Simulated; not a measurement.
# AuSm2Si4Al6, a composed functional: a self-consistent calculation at fixed positions

Program: an electronic-structure code (development build), plane waves with its own PAW datasets. The cell is a slab in vacuum. It was generated, and needn't be a real material.

## Input

Lengths are in Å, energies in eV and positions fractional. Keys for the starting density, mixing and convergence are left out.

```yaml
crystal:
  lattice:
    - [4.144906, 0.0, 0.0]
    - [-0.299344, -16.705071, 0.0]
    - [0.0, 0.0, 14.773462]
  atoms:
    - { symbol: Au, position: [0.826993, 0.985018, 0.070059] }
    - { symbol: Sm, position: [0.364757, 0.2954, 0.05185] }
    - { symbol: Sm, position: [0.417774, 0.694955, 0.103653] }
    - { symbol: Si, position: [0.802115, 0.372668, 0.14441] }
    - { symbol: Si, position: [0.816493, 0.606242, 0.002584] }
    - { symbol: Si, position: [0.358482, 0.189894, 0.204747] }
    - { symbol: Si, position: [0.858686, 0.781923, 0.200451] }
    - { symbol: Al, position: [0.296636, 0.406886, 0.235874] }
    - { symbol: Al, position: [0.876683, 0.527014, 0.156257] }
    - { symbol: Al, position: [0.315912, 0.024324, 0.193023] }
    - { symbol: Al, position: [0.917481, 0.946531, 0.22683] }
    - { symbol: Al, position: [0.902942, 0.14359, 0.109139] }
    - { symbol: Al, position: [0.877715, 0.837989, 0.05367] }
kpoints:
  mp_grid: { grid: [4, 1, 1], shift: [0.5, 0.0, 0.0] }
magnetization:
  spin_polarized: false
scf:
  occupations: { method: methfessel_paxton, width: 0.0118 }
hamiltonian:
  pseudopotentials: { kind: paw }
  xc: { exchange: r2scan, correlation: pbesol }
basis:
  ecutwfc: 500
```

## Result

- Free energy: -35514.8424 eV per cell, -2731.9110 eV per atom (its zero depends on the PAW datasets)
- Energy extrapolated to zero smearing: -35514.8425 eV per cell
- Valence electrons: 85
- k-points at the start of the run: 2
- Spin: not polarised

Electrons near each atom are the smooth valence density's integral over a sphere (radii in Å: Au 1.40, Sm 1.40, Si 1.40, Al 1.40). The spheres may overlap, only waves up to 11 Å⁻¹ are summed, and the values aren't ionic charges.

| Atom | Electrons |
|---|---|
| Au 1 | 17.94 |
| Sm 2 | 13.81 |
| Sm 3 | 13.76 |
| Si 4 | 3.42 |
| Si 5 | 2.96 |
| Si 6 | 3.08 |
| Si 7 | 3.19 |
| Al 8 | 1.82 |
| Al 9 | 1.76 |
| Al 10 | 2.11 |
| Al 11 | 2.19 |
| Al 12 | 1.92 |
| Al 13 | 2.01 |

Long-wave Fourier components of the smooth valence density, as its integral over the cell times exp(-iG·r), in electrons:

| h k l | d, Å | Re | Im |
|---|---|---|---|
| 0 1 0 | 16.705 | 9.01 | 1.04 |
| 0 0 1 | 14.774 | 60.1 | -45.9 |
| 0 1 1 | 11.067 | 8.26 | -4.67 |
| 0 1 -1 | 11.067 | 5.27 | 5.91 |
| 0 2 0 | 8.352 | -4.93 | 2.87 |
| 0 0 2 | 7.387 | 18.2 | -51.1 |
| 0 2 1 | 7.271 | -2.62 | 4.22 |
| 0 2 -1 | 7.271 | -5.68 | -1.19 |
| 0 1 2 | 6.756 | 6.28 | -8.63 |
| 0 1 -2 | 6.756 | 0.15 | 4.92 |
| 0 3 0 | 5.568 | 33.3 | 5.16 |
| 0 2 2 | 5.533 | -1.02 | 5.70 |
| 0 2 -2 | 5.533 | -1.34 | -3.02 |
| 0 3 1 | 5.210 | 27.3 | -6.23 |

This state isn't known to be the ground state.
